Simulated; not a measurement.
# Au2Rb2Se2, PBE: a self-consistent calculation at fixed positions

Program: an electronic-structure code (development build), plane waves with its own PAW datasets. The cell is strained, with displaced atoms. It was generated, and needn't be a real material.

## Input

Lengths are in Å, energies in eV and positions fractional. Keys for the starting density, mixing and convergence are left out.

```yaml
crystal:
  lattice:
    - [3.389103, 4.174913, 0.01535]
    - [3.382817, -4.169797, -0.012581]
    - [-0.002753, -0.022608, -6.722883]
  atoms:
    - { symbol: Au, position: [0.00064, 0.000728, 0.985323] }
    - { symbol: Au, position: [0.019564, 0.991159, 0.511053] }
    - { symbol: Rb, position: [0.374448, 0.632983, 0.739995] }
    - { symbol: Rb, position: [0.629353, 0.354823, 0.270264] }
    - { symbol: Se, position: [0.78958, 0.196943, 0.752806] }
    - { symbol: Se, position: [0.208621, 0.790216, 0.244756] }
kpoints:
  mp_grid: { grid: [4, 4, 3], shift: [0.5, 0.5, 0.5] }
magnetization:
  spin_polarized: false
scf:
  occupations: { method: fermi_dirac, width: 0.0194 }
  lower_state_search: "off"
hamiltonian:
  pseudopotentials: { kind: paw }
  xc: pbe
basis:
  ecutwfc: 420
```

## Result

- Free energy: -43775.7944 eV per cell, -7295.9657 eV per atom (its zero depends on the PAW datasets)
- Energy extrapolated to zero smearing: -43775.7944 eV per cell
- Valence electrons: 88
- k-points at the start of the run: 24
- Spin: not polarised

Electrons near each atom are the smooth valence density's integral over a sphere (radii in Å: Au 1.40, Rb 1.40, Se 1.40). The spheres may overlap, only waves up to 11 Å⁻¹ are summed, and the values aren't ionic charges.

| Atom | Electrons |
|---|---|
| Au 1 | 17.96 |
| Au 2 | 17.91 |
| Rb 3 | 7.46 |
| Rb 4 | 7.46 |
| Se 5 | 15.28 |
| Se 6 | 15.16 |

Long-wave Fourier components of the smooth valence density, as the integral over the cell of the density times exp(-iG·r), in electrons:

| h k l | d, Å | Re | Im |
|---|---|---|---|
| 0 0 1 | 6.723 | -0.70 | 2.80 |
| 1 0 0 | 5.262 | 29.9 | -1.89 |
| 0 1 0 | 5.254 | 31.7 | 0.83 |
| 1 -1 0 | 4.172 | 5.58 | -1.76 |
| 1 0 -1 | 4.154 | 17.7 | -0.82 |
| 0 1 1 | 4.147 | 16.8 | 2.63 |
| 1 0 1 | 4.134 | -15.7 | 3.35 |
| 0 1 -1 | 4.133 | -15.0 | -3.36 |
| 1 -1 -1 | 3.556 | 22.0 | -0.44 |
| 1 -1 1 | 3.534 | -22.3 | 5.66 |
| 1 1 0 | 3.386 | 58.3 | 0.33 |
| 0 0 2 | 3.361 | -7.47 | 0.82 |
| 1 1 -1 | 3.025 | -0.10 | -1.25 |
| 1 1 1 | 3.023 | -0.44 | 2.57 |

This state isn't known to be the ground state.
